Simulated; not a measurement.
# FPb, B3LYP: a self-consistent calculation at fixed positions

Program: an electronic-structure code (development build), plane waves with its own PAW datasets. The system is an isolated atom, molecule or cluster in a periodic box.

## Input

Lengths are in Å, energies in eV and positions fractional. Keys for the starting density, mixing and convergence are left out.

```yaml
crystal:
  lattice:
    - [10.756435, 0.0, 0.0]
    - [0.0, 10.756435, 0.0]
    - [0.0, 0.0, 10.756435]
  atoms:
    - { symbol: F, position: [0.5, 0.5, 0.39686458], spin: 1.0 }
    - { symbol: Pb, position: [0.5, 0.5, 0.60313542] }
kpoints:
  mp_grid: { grid: [1, 1, 1], shift: [0, 0, 0] }
magnetization:
  spin_polarized: true
scf:
  occupations: { method: gaussian, width: 0.1638 }
hamiltonian:
  pseudopotentials: { kind: paw }
  xc: b3lyp
basis:
  ecutwfc: 420
```

## Result

- Free energy: -12730.8749 eV per cell, -6365.4374 eV per atom (its zero depends on the PAW datasets)
- Energy extrapolated to zero smearing: -12730.8749 eV per cell
- Valence electrons: 21
- k-points at the start of the run: 1
- Spin: collinear
- Total spin moment of the cell: about 1.0 μB

Electrons near each atom are the smooth valence density's integral over a sphere (radii in Å: F 0.96, Pb 1.40). The spheres may overlap, only waves up to 11 Å⁻¹ are summed, and the values aren't ionic charges. The spin moments are the program's own, from other spheres that don't overlap.

| Atom | Electrons | Spin moment, μB |
|---|---|---|
| F 1 | 6.64 | 0.03 |
| Pb 2 | 11.81 | 0.09 |

Long-wave Fourier components of the smooth valence density, as its integral over the cell times exp(-iG·r), in electrons:

| h k l | d, Å | Re | Im |
|---|---|---|---|
| 0 0 1 | 10.756 | -16.0 | 3.36 |
| 0 1 0 | 10.756 | -20.1 | 0.00 |
| 1 0 0 | 10.756 | -20.1 | 0.00 |
| 0 1 1 | 7.606 | 15.3 | -3.06 |
| 0 1 -1 | 7.606 | 15.3 | 3.06 |
| 1 0 1 | 7.606 | 15.3 | -3.06 |
| 1 0 -1 | 7.606 | 15.3 | 3.06 |
| 1 1 0 | 7.606 | 19.2 | 0.00 |
| 1 -1 0 | 7.606 | 19.2 | 0.00 |
| 1 1 1 | 6.210 | -14.7 | 2.79 |
| 1 1 -1 | 6.210 | -14.7 | -2.79 |
| 1 -1 1 | 6.210 | -14.7 | 2.79 |
| 1 -1 -1 | 6.210 | -14.7 | -2.79 |
| 0 0 2 | 5.378 | 4.64 | -4.08 |

This state isn't known to be the ground state.
